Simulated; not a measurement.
# B2Ir3Y, HSE06: a self-consistent calculation at fixed positions

Program: an electronic-structure code (development build), plane waves with its own PAW datasets. The cell is a crystal's, with a point defect. It was generated, and needn't be a real material.

## Input

Lengths are in Å, energies in eV and positions fractional. Keys for the starting density, mixing and convergence are left out.

```yaml
crystal:
  lattice:
    - [2.706087, 4.677116, 0.000348]
    - [2.708961, -4.678777, -0.001319]
    - [0.02104, -0.000556, -3.089502]
  atoms:
    - { symbol: B, position: [0.355713, 0.637374, 0.990908] }
    - { symbol: Ir, position: [0.690211, 0.341185, 0.012468] }
    - { symbol: "Y", position: [0.023249, 0.993995, 0.954005] }
    - { symbol: Ir, position: [0.47351, 0.002798, 0.508409] }
    - { symbol: B, position: [0.990018, 0.474126, 0.495233] }
    - { symbol: Ir, position: [0.523427, 0.529786, 0.563091] }
kpoints:
  mp_grid: { grid: [2, 2, 4], shift: [0, 0, 0] }
magnetization:
  spin_polarized: false
scf:
  occupations: { method: fermi_dirac }
hamiltonian:
  pseudopotentials: { kind: paw }
  xc: hse06
basis:
  ecutwfc: 420
```

## Result

The hybrid ran on the mesh above. Its free energy and density were then corrected to a 4×4×6 mesh, by adding the change that a PBE run showed between the two meshes.

- Free energy: -39968.9062 eV per cell, -6661.4844 eV per atom (its zero depends on the PAW datasets)
- Valence electrons: 68
- k-points at the start of the run: 12
- Spin: not polarised

Electrons near each atom are the smooth valence density's integral over a sphere (radii in Å: B 1.15, Ir 1.40, Y 1.40). The spheres may overlap, only waves up to 11 Å⁻¹ are summed, and the values aren't ionic charges.

| Atom | Electrons |
|---|---|
| B 1 | 3.26 |
| Ir 2 | 17.63 |
| Y 3 | 9.02 |
| Ir 4 | 16.88 |
| B 5 | 2.82 |
| Ir 6 | 17.15 |

Long-wave Fourier components of the smooth valence density, as its integral over the cell times exp(-iG·r), in electrons:

| h k l | d, Å | Re | Im |
|---|---|---|---|
| 0 1 0 | 4.688 | -2.83 | -7.44 |
| 1 0 0 | 4.685 | -23.1 | 9.61 |
| 1 -1 0 | 4.678 | -2.59 | -12.0 |
| 0 0 1 | 3.090 | -4.21 | 5.35 |
| 1 1 0 | 2.708 | 12.9 | -6.82 |
| 1 -2 0 | 2.703 | -2.14 | -6.23 |
| 2 -1 0 | 2.702 | 12.2 | -0.28 |
| 0 1 1 | 2.587 | -2.20 | -8.49 |
| 1 0 1 | 2.586 | 15.9 | 4.33 |
| 1 -1 -1 | 2.578 | 0.86 | -9.91 |
| 1 -1 1 | 2.578 | 0.04 | -0.92 |
| 1 0 -1 | 2.572 | 14.9 | 8.94 |
| 0 1 -1 | 2.572 | 0.31 | -6.05 |
| 0 2 0 | 2.344 | 15.5 | 3.58 |

This state isn't known to be the ground state.
